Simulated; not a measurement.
# I2Ti, BLYP: a self-consistent calculation at fixed positions

Program: an electronic-structure code (development build), plane waves with its own PAW datasets. The cell is a known structure type with other elements put in, at an estimated volume. It was generated, and needn't be a real material.

## Input

Lengths are in Å, energies in eV and positions fractional. Keys for the starting density, mixing and convergence are left out.

```yaml
crystal:
  lattice:
    - [3.96089625, 0.0, 0.0]
    - [-1.98044812, 3.43024015, 0.0]
    - [0.0, 0.0, 7.08573556]
  atoms:
    - { symbol: I, position: [0.3333, 0.6667, 0.25] }
    - { symbol: I, position: [0.6667, 0.3333, 0.75] }
    - { symbol: Ti, position: [0.0, 0.0, 0.0] }
kpoints:
  mp_grid: { grid: [5, 5, 3], shift: [0.0, 0.0, 0.5] }
magnetization:
  spin_polarized: false
scf:
  occupations: { method: fermi_dirac, width: 0.0121 }
  lower_state_search: "off"
hamiltonian:
  pseudopotentials: { kind: paw }
  xc: blyp
basis:
  ecutwfc: 420
```

## Result

- Free energy: -17569.0342 eV per cell, -5856.3447 eV per atom (its zero depends on the PAW datasets)
- Energy extrapolated to zero smearing: -17569.0325 eV per cell
- Valence electrons: 46
- k-points at the start of the run: 24
- Spin: not polarised

Electrons near each atom are the smooth valence density's integral over a sphere (radii in Å: I 1.40, Ti 1.40). The spheres may overlap, only waves up to 11 Å⁻¹ are summed, and the values aren't ionic charges.

| Atom | Electrons |
|---|---|
| I 1 | 15.16 |
| I 2 | 15.16 |
| Ti 3 | 10.70 |

Long-wave Fourier components of the smooth valence density, as its integral over the cell times exp(-iG·r), in electrons:

| h k l | d, Å | Re | Im |
|---|---|---|---|
| 0 0 1 | 7.086 | 10.7 | 0.00 |
| 0 0 2 | 3.543 | -14.9 | 0.00 |
| 1 0 0 | 3.430 | -3.20 | 0.00 |
| 0 1 0 | 3.430 | -3.20 | 0.00 |
| 1 -1 0 | 3.430 | -3.21 | 0.00 |
| 1 0 1 | 3.087 | -10.5 | 0.00 |
| 1 0 -1 | 3.087 | 25.4 | 0.00 |
| 0 1 1 | 3.087 | 25.4 | 0.00 |
| 0 1 -1 | 3.087 | -10.5 | 0.00 |
| 1 -1 1 | 3.087 | 25.4 | 0.00 |
| 1 -1 -1 | 3.087 | -10.5 | 0.00 |
| 1 0 2 | 2.464 | 14.4 | 0.00 |
| 1 0 -2 | 2.464 | 14.5 | 0.00 |
| 0 1 2 | 2.464 | 14.5 | 0.00 |

This state isn't known to be the ground state.
